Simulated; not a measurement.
# SCFH, a composed functional: a self-consistent calculation at fixed positions

Program: an electronic-structure code (development build), plane waves with its own PAW datasets. The system is an isolated atom, molecule or cluster in a periodic box.

## Input

Lengths are in Å, energies in eV and positions fractional. Keys for the starting density, mixing and convergence are left out.

```yaml
crystal:
  lattice:
    - [10.451095, 0.0, 0.0]
    - [0.0, 9.550648, 0.0]
    - [0.0, 0.0, 9.482399]
  atoms:
    - { symbol: S, position: [0.618990214, 0.548438212, 0.419932701] }
    - { symbol: C, position: [0.507676578, 0.516654142, 0.514711257] }
    - { symbol: F, position: [0.381009786, 0.58306814, 0.514210958] }
    - { symbol: H, position: [0.517184122, 0.41693186, 0.580067299] }
kpoints:
  mp_grid: { grid: [1, 1, 1], shift: [0.0, 0.0, 0.0] }
magnetization:
  spin_polarized: false
scf:
  occupations: { method: fermi_dirac }
  lower_state_search: "off"
hamiltonian:
  pseudopotentials: { kind: paw }
  xc: { exchange: r2scan, correlation: pbe }
basis:
  ecutwfc: 500
```

## Result

- Free energy: -1981.0271 eV per cell, -495.2568 eV per atom (its zero depends on the PAW datasets)
- Energy extrapolated to zero smearing: -1981.0271 eV per cell
- Valence electrons: 18
- k-points at the start of the run: 1
- Spin: not polarised

Electrons near each atom are the smooth valence density's integral over a sphere (radii in Å: S 1.32, C 1.06, F 0.96, H 0.66). The spheres may overlap, only waves up to 11 Å⁻¹ are summed, and the values aren't ionic charges.

| Atom | Electrons |
|---|---|
| S 1 | 5.88 |
| C 2 | 4.47 |
| F 3 | 6.74 |
| H 4 | 0.81 |

Long-wave Fourier components of the smooth valence density, as its integral over the cell times exp(-iG·r), in electrons:

| h k l | d, Å | Re | Im |
|---|---|---|---|
| 1 0 0 | 10.451 | -13.8 | -0.65 |
| 0 1 0 | 9.551 | -15.7 | 5.09 |
| 0 0 1 | 9.482 | -16.2 | -1.31 |
| 1 1 0 | 7.050 | 13.4 | -3.21 |
| 1 -1 0 | 7.050 | 10.8 | 4.00 |
| 1 0 1 | 7.023 | 14.5 | 1.94 |
| 1 0 -1 | 7.023 | 10.4 | 0.55 |
| 0 1 1 | 6.729 | 14.8 | -3.54 |
| 0 1 -1 | 6.729 | 13.5 | -5.80 |
| 1 1 1 | 5.658 | -14.6 | 2.48 |
| 1 1 -1 | 5.658 | -10.1 | 2.32 |
| 1 -1 1 | 5.658 | -10.8 | -5.50 |
| 1 -1 -1 | 5.658 | -8.23 | -2.95 |
| 2 0 0 | 5.226 | 4.76 | 1.41 |

This state isn't known to be the ground state.
